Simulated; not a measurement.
# Zr2Mo4, r2SCAN: a self-consistent calculation at fixed positions

Program: an electronic-structure code (development build), plane waves with its own PAW datasets. The cell is a known structure type with other elements put in, at an estimated volume. It was generated, and needn't be a real material.

## Input

Lengths are in Å, energies in eV and positions fractional. Keys for the starting density, mixing and convergence are left out.

```yaml
crystal:
  lattice:
    - [0.0, 3.751899, 3.751899]
    - [3.751899, 0.0, 3.751899]
    - [3.751899, 3.751899, 0.0]
  atoms:
    - { symbol: Zr, position: [0.0, 0.0, 0.0] }
    - { symbol: Zr, position: [0.25, 0.25, 0.25] }
    - { symbol: Mo, position: [0.625, 0.625, 0.625] }
    - { symbol: Mo, position: [0.125, 0.625, 0.625] }
    - { symbol: Mo, position: [0.625, 0.625, 0.125] }
    - { symbol: Mo, position: [0.625, 0.125, 0.625] }
kpoints:
  mp_grid: { grid: [4, 4, 4], shift: [0.0, 0.0, 0.0] }
magnetization:
  spin_polarized: false
scf:
  occupations: { method: fermi_dirac, width: 0.0572 }
  lower_state_search: "off"
hamiltonian:
  pseudopotentials: { kind: paw }
  xc: r2scan
basis:
  ecutwfc: 500
```

## Result

- Free energy: -28261.2742 eV per cell, -4710.2124 eV per atom (its zero depends on the PAW datasets)
- Energy extrapolated to zero smearing: -28261.2707 eV per cell
- Valence electrons: 80
- k-points at the start of the run: 8
- Spin: not polarised

Electrons near each atom are the smooth valence density's integral over a sphere (radii in Å: Zr 1.40, Mo 1.40). The spheres may overlap, only waves up to 11 Å⁻¹ are summed, and the values aren't ionic charges.

| Atom | Electrons |
|---|---|
| Zr 1 | 10.01 |
| Zr 2 | 10.01 |
| Mo 3 | 12.95 |
| Mo 4 | 12.95 |
| Mo 5 | 12.95 |
| Mo 6 | 12.95 |

Long-wave Fourier components of the smooth valence density, as its integral over the cell times exp(-iG·r), in electrons:

| h k l | d, Å | Re | Im |
|---|---|---|---|
| 0 0 1 | 4.332 | -6.35 | 6.35 |
| 0 1 0 | 4.332 | -6.35 | 6.35 |
| 1 0 0 | 4.332 | -6.35 | 6.35 |
| 1 1 1 | 4.332 | -6.35 | -6.35 |
| 0 1 -1 | 2.653 | 10.0 | 0.00 |
| 1 0 -1 | 2.653 | 10.0 | 0.00 |
| 1 1 2 | 2.653 | 10.0 | 0.00 |
| 1 2 1 | 2.653 | 10.0 | 0.00 |
| 1 -1 0 | 2.653 | 10.0 | 0.00 |
| 2 1 1 | 2.653 | 10.0 | 0.00 |
| 0 1 2 | 2.263 | 11.4 | 11.4 |
| 0 2 1 | 2.263 | 11.4 | 11.4 |
| 1 0 2 | 2.263 | 11.4 | 11.4 |
| 1 1 -1 | 2.263 | 11.4 | -11.4 |

This state isn't known to be the ground state.
